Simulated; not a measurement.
# Rh2B2Ba, r2SCANh: a self-consistent calculation at fixed positions

Program: an electronic-structure code (development build), plane waves with its own PAW datasets. The cell is a known structure type with other elements put in, at an estimated volume. It was generated, and needn't be a real material.

## Input

Lengths are in Å, energies in eV and positions fractional. Keys for the starting density, mixing and convergence are left out.

```yaml
crystal:
  lattice:
    - [0.0, 3.952149, 0.0]
    - [3.952149, 0.0, 0.0]
    - [1.976074, 1.976074, -5.728356]
  atoms:
    - { symbol: Rh, position: [0.75, 0.25, 0.5], spin: 1.0 }
    - { symbol: Rh, position: [0.25, 0.75, 0.5], spin: -1.0 }
    - { symbol: B, position: [0.375, 0.375, 0.25] }
    - { symbol: B, position: [0.625, 0.625, 0.75] }
    - { symbol: Ba, position: [0.0, 0.0, 0.0] }
kpoints:
  mp_grid: { grid: [5, 5, 3], shift: [0, 0, 0] }
magnetization:
  spin_polarized: true
scf:
  occupations: { method: gaussian, width: 0.1145 }
hamiltonian:
  pseudopotentials: { kind: paw }
  xc: r2scanh
basis:
  ecutwfc: 500
```

## Result

- Free energy: -19106.0993 eV per cell, -3821.2199 eV per atom (its zero depends on the PAW datasets)
- Energy extrapolated to zero smearing: -19106.0950 eV per cell
- Valence electrons: 50
- k-points at the start of the run: 24
- Spin: collinear
- Total spin moment of the cell: about 0.0 μB

Electrons near each atom are the smooth valence density's integral over a sphere (radii in Å: Rh 1.40, B 1.15, Ba 1.40). The spheres may overlap, only waves up to 11 Å⁻¹ are summed, and the values aren't ionic charges. The spin moments are the program's own, from other spheres that don't overlap.

| Atom | Electrons | Spin moment, μB |
|---|---|---|
| Rh 1 | 16.18 | -0.02 |
| Rh 2 | 16.18 | -0.02 |
| B 3 | 2.35 | 0.00 |
| B 4 | 2.35 | 0.00 |
| Ba 5 | 7.41 | 0.00 |

Long-wave Fourier components of the smooth valence density, as its integral over the cell times exp(-iG·r), in electrons:

| h k l | d, Å | Re | Im |
|---|---|---|---|
| 0 0 1 | 5.728 | -22.6 | 0.00 |
| 0 1 0 | 3.736 | 2.29 | 0.00 |
| 0 1 1 | 3.736 | 2.29 | 0.00 |
| 1 0 0 | 3.736 | 2.29 | 0.00 |
| 1 0 1 | 3.736 | 2.29 | 0.00 |
| 0 0 2 | 2.864 | 21.2 | 0.00 |
| 1 -1 0 | 2.795 | -14.9 | 0.00 |
| 1 1 1 | 2.795 | -14.8 | 0.00 |
| 0 1 2 | 2.746 | 4.34 | 0.00 |
| 0 1 -1 | 2.746 | 4.34 | 0.00 |
| 1 0 2 | 2.746 | 4.34 | 0.00 |
| 1 0 -1 | 2.746 | 4.34 | 0.00 |
| 1 1 0 | 2.512 | 20.3 | 0.00 |
| 1 1 2 | 2.512 | 20.3 | 0.00 |

This state isn't known to be the ground state.
